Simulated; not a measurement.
# F6MgCo, a composed functional: a self-consistent calculation at fixed positions

Program: an electronic-structure code (development build), plane waves with its own PAW datasets. The cell is a known structure type with other elements put in, then strained and with its atoms displaced. It was generated, and needn't be a real material.

## Input

Lengths are in Å, energies in eV and positions fractional. Keys for the starting density, mixing and convergence are left out.

```yaml
crystal:
  lattice:
    - [2.523413, 4.379719, 0.004512]
    - [-2.543496, 4.391314, 0.003906]
    - [0.007241, -2.919292, 4.575357]
  atoms:
    - { symbol: F, position: [0.249337, 0.624738, 0.787539] }
    - { symbol: F, position: [0.897259, 0.243342, 0.77266] }
    - { symbol: F, position: [0.610041, 0.915901, 0.776788] }
    - { symbol: F, position: [0.762073, 0.390976, 0.240504] }
    - { symbol: F, position: [0.101615, 0.753332, 0.236603] }
    - { symbol: F, position: [0.385212, 0.097716, 0.222583] }
    - { symbol: Mg, position: [0.510319, 0.491665, 0.498583] }
    - { symbol: Co, position: [0.002611, 0.998222, 0.013788] }
kpoints:
  mp_grid: { grid: [3, 3, 2], shift: [0, 0, 0] }
magnetization:
  spin_polarized: false
scf:
  occupations: { method: fermi_dirac }
hamiltonian:
  pseudopotentials: { kind: paw }
  xc: { preset: r2scan0, exx: 0.082 }
basis:
  ecutwfc: 500
```

## Result

The hybrid ran on the mesh above. Its free energy and density were then corrected to a 4×4×4 mesh, by adding the change that an r2SCAN run showed between the two meshes.

- Free energy: -11916.0331 eV per cell, -1489.5041 eV per atom (its zero depends on the PAW datasets)
- Valence electrons: 69
- k-points at the start of the run: 10
- Spin: not polarised

Electrons near each atom are the smooth valence density's integral over a sphere (radii in Å: F 0.96, Mg 1.40, Co 1.39). The spheres may overlap, only waves up to 11 Å⁻¹ are summed, and the values aren't ionic charges.

| Atom | Electrons |
|---|---|
| F 1 | 6.67 |
| F 2 | 6.68 |
| F 3 | 6.66 |
| F 4 | 6.68 |
| F 5 | 6.69 |
| F 6 | 6.68 |
| Mg 7 | 9.20 |
| Co 8 | 17.20 |

Long-wave Fourier components of the smooth valence density, as its integral over the cell times exp(-iG·r), in electrons:

| h k l | d, Å | Re | Im |
|---|---|---|---|
| 0 0 1 | 4.578 | 11.6 | -1.50 |
| 0 1 0 | 4.188 | 7.63 | -0.27 |
| 1 1 -1 | 4.175 | 7.35 | 0.95 |
| 1 0 0 | 4.173 | 7.00 | 0.18 |
| 0 1 -1 | 3.701 | 23.6 | 1.05 |
| 1 1 0 | 3.699 | 24.0 | -0.39 |
| 1 0 -1 | 3.690 | 23.3 | 0.08 |
| 0 1 1 | 2.707 | 16.6 | 0.62 |
| 1 0 1 | 2.704 | 15.3 | -2.83 |
| 1 1 -2 | 2.701 | 16.2 | 0.48 |
| 1 2 -1 | 2.537 | 2.13 | 1.37 |
| 1 -1 0 | 2.533 | 2.34 | -1.31 |
| 2 1 -1 | 2.527 | 5.43 | 0.35 |
| 1 1 1 | 2.330 | 3.24 | 0.06 |

This state isn't known to be the ground state.
